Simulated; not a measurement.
# Mn2I2Sb2Se4, PBE: a self-consistent calculation at fixed positions

Program: an electronic-structure code (development build), plane waves with its own PAW datasets. The cell is a crystal's, with a point defect. It was generated, and needn't be a real material.

## Input

Lengths are in Å, energies in eV and positions fractional. Keys for the starting density, mixing and convergence are left out.

```yaml
crystal:
  lattice:
    - [-0.011625, 3.996487, 0.01175]
    - [6.607667, -2.017425, -0.032007]
    - [0.261675, -0.030057, -10.012814]
  atoms:
    - { symbol: Mn, position: [0.287628, 0.735389, 0.916833] }
    - { symbol: I, position: [0.640269, 0.304495, 0.051107] }
    - { symbol: Sb, position: [0.321509, 0.639987, 0.310554] }
    - { symbol: Sb, position: [0.690212, 0.415527, 0.679845] }
    - { symbol: Se, position: [0.124655, 0.140936, 0.739884] }
    - { symbol: Se, position: [0.913296, 0.842966, 0.275424] }
    - { symbol: Se, position: [0.417058, 0.726319, 0.547348] }
    - { symbol: Se, position: [0.590381, 0.252194, 0.455218] }
    - { symbol: I, position: [0.999586, 0.020194, 0.483548] }
    - { symbol: Mn, position: [0.058747, 0.028186, 0.012131] }
kpoints:
  mp_grid: { grid: [5, 3, 2], shift: [0.5, 0.5, 0.0] }
magnetization:
  spin_polarized: false
scf:
  occupations: { method: fermi_dirac, width: 0.0163 }
  lower_state_search: "off"
hamiltonian:
  pseudopotentials: { kind: paw }
  xc: pbe
total_charge: 1
basis:
  ecutwfc: 420
```

## Result

- Free energy: -57665.9566 eV per cell, -5766.5957 eV per atom (its zero depends on the PAW datasets)
- Energy extrapolated to zero smearing: -57665.9454 eV per cell
- Valence electrons: 157
- k-points at the start of the run: 16
- Spin: not polarised

Electrons near each atom are the smooth valence density's integral over a sphere (radii in Å: Mn 1.40, I 1.40, Sb 1.40, Se 1.40). The spheres may overlap, only waves up to 11 Å⁻¹ are summed, and the values aren't ionic charges.

| Atom | Electrons |
|---|---|
| Mn 1 | 13.70 |
| I 2 | 15.03 |
| Sb 3 | 13.25 |
| Sb 4 | 13.00 |
| Se 5 | 14.95 |
| Se 6 | 15.36 |
| Se 7 | 15.07 |
| Se 8 | 15.19 |
| I 9 | 15.30 |
| Mn 10 | 14.00 |

Long-wave Fourier components of the smooth valence density, as its integral over the cell times exp(-iG·r), in electrons:

| h k l | d, Å | Re | Im |
|---|---|---|---|
| 0 0 1 | 10.012 | -17.8 | -0.56 |
| 0 1 0 | 6.599 | 17.3 | -0.64 |
| 0 1 1 | 5.587 | 19.3 | -6.85 |
| 0 1 -1 | 5.435 | -16.2 | -0.67 |
| 0 0 2 | 5.006 | 23.7 | 4.85 |
| 0 1 2 | 4.047 | -3.58 | -3.13 |
| 0 1 -2 | 3.932 | 31.9 | -16.6 |
| 1 -1 0 | 3.831 | 12.5 | -11.3 |
| 1 0 0 | 3.819 | 2.23 | -7.83 |
| 1 -1 -1 | 3.595 | -5.30 | -7.97 |
| 1 0 1 | 3.572 | 19.9 | -8.82 |
| 1 0 -1 | 3.564 | 1.37 | -4.67 |
| 1 -1 1 | 3.561 | -4.93 | -10.6 |
| 0 0 3 | 3.337 | 17.2 | -2.88 |

This state isn't known to be the ground state.
